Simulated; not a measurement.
# TaF2, a composed functional: a self-consistent calculation at fixed positions

Program: an electronic-structure code (development build), plane waves with its own PAW datasets. The system is an isolated atom, molecule or cluster in a periodic box.

## Input

Lengths are in Å, energies in eV and positions fractional. Keys for the starting density, mixing and convergence are left out.

```yaml
crystal:
  lattice:
    - [13.014961, 0.0, 0.0]
    - [0.0, 9.57714, 0.0]
    - [0.0, 0.0, 11.333414]
  atoms:
    - { symbol: Ta, position: [0.501256257, 0.49928729, 0.503618032] }
    - { symbol: F, position: [0.643487845, 0.484486181, 0.590591879] }
    - { symbol: F, position: [0.356512155, 0.515513819, 0.409408121] }
kpoints:
  mp_grid: { grid: [1, 1, 1], shift: [0.0, 0.0, 0.0] }
magnetization:
  spin_polarized: true
scf:
  occupations: { method: fermi_dirac }
hamiltonian:
  pseudopotentials: { kind: paw }
  xc: { exchange: r2scan, correlation: pbesol }
basis:
  ecutwfc: 500
```

## Result

- Free energy: -11575.5358 eV per cell, -3858.5119 eV per atom (its zero depends on the PAW datasets)
- Energy extrapolated to zero smearing: -11575.5357 eV per cell
- Valence electrons: 27
- k-points at the start of the run: 1
- Spin: collinear
- Total spin moment of the cell: about 3.0 μB

Electrons near each atom are the smooth valence density's integral over a sphere (radii in Å: Ta 1.40, F 0.96). The spheres may overlap, only waves up to 11 Å⁻¹ are summed, and the values aren't ionic charges. The spin moments are the program's own, from other spheres that don't overlap.

| Atom | Electrons | Spin moment, μB |
|---|---|---|
| Ta 1 | 10.74 | 1.06 |
| F 2 | 6.68 | -0.05 |
| F 3 | 6.66 | -0.05 |

Long-wave Fourier components of the smooth valence density, as its integral over the cell times exp(-iG·r), in electrons:

| h k l | d, Å | Re | Im |
|---|---|---|---|
| 1 0 0 | 13.015 | -20.8 | 0.07 |
| 0 0 1 | 11.333 | -23.8 | 0.25 |
| 0 1 0 | 9.577 | -25.6 | -0.05 |
| 1 0 1 | 8.547 | 12.6 | -0.32 |
| 1 0 -1 | 8.547 | 24.6 | 0.17 |
| 1 1 0 | 7.714 | 20.7 | -0.02 |
| 1 -1 0 | 7.714 | 18.6 | -0.12 |
| 0 1 1 | 7.315 | 23.3 | -0.19 |
| 0 1 -1 | 7.315 | 21.8 | 0.28 |
| 2 0 0 | 6.508 | 7.34 | -0.15 |
| 1 1 1 | 6.377 | -13.1 | 0.26 |
| 1 1 -1 | 6.377 | -23.8 | -0.21 |
| 1 -1 1 | 6.377 | -10.5 | 0.35 |
| 1 -1 -1 | 6.377 | -22.9 | -0.12 |

This state isn't known to be the ground state.
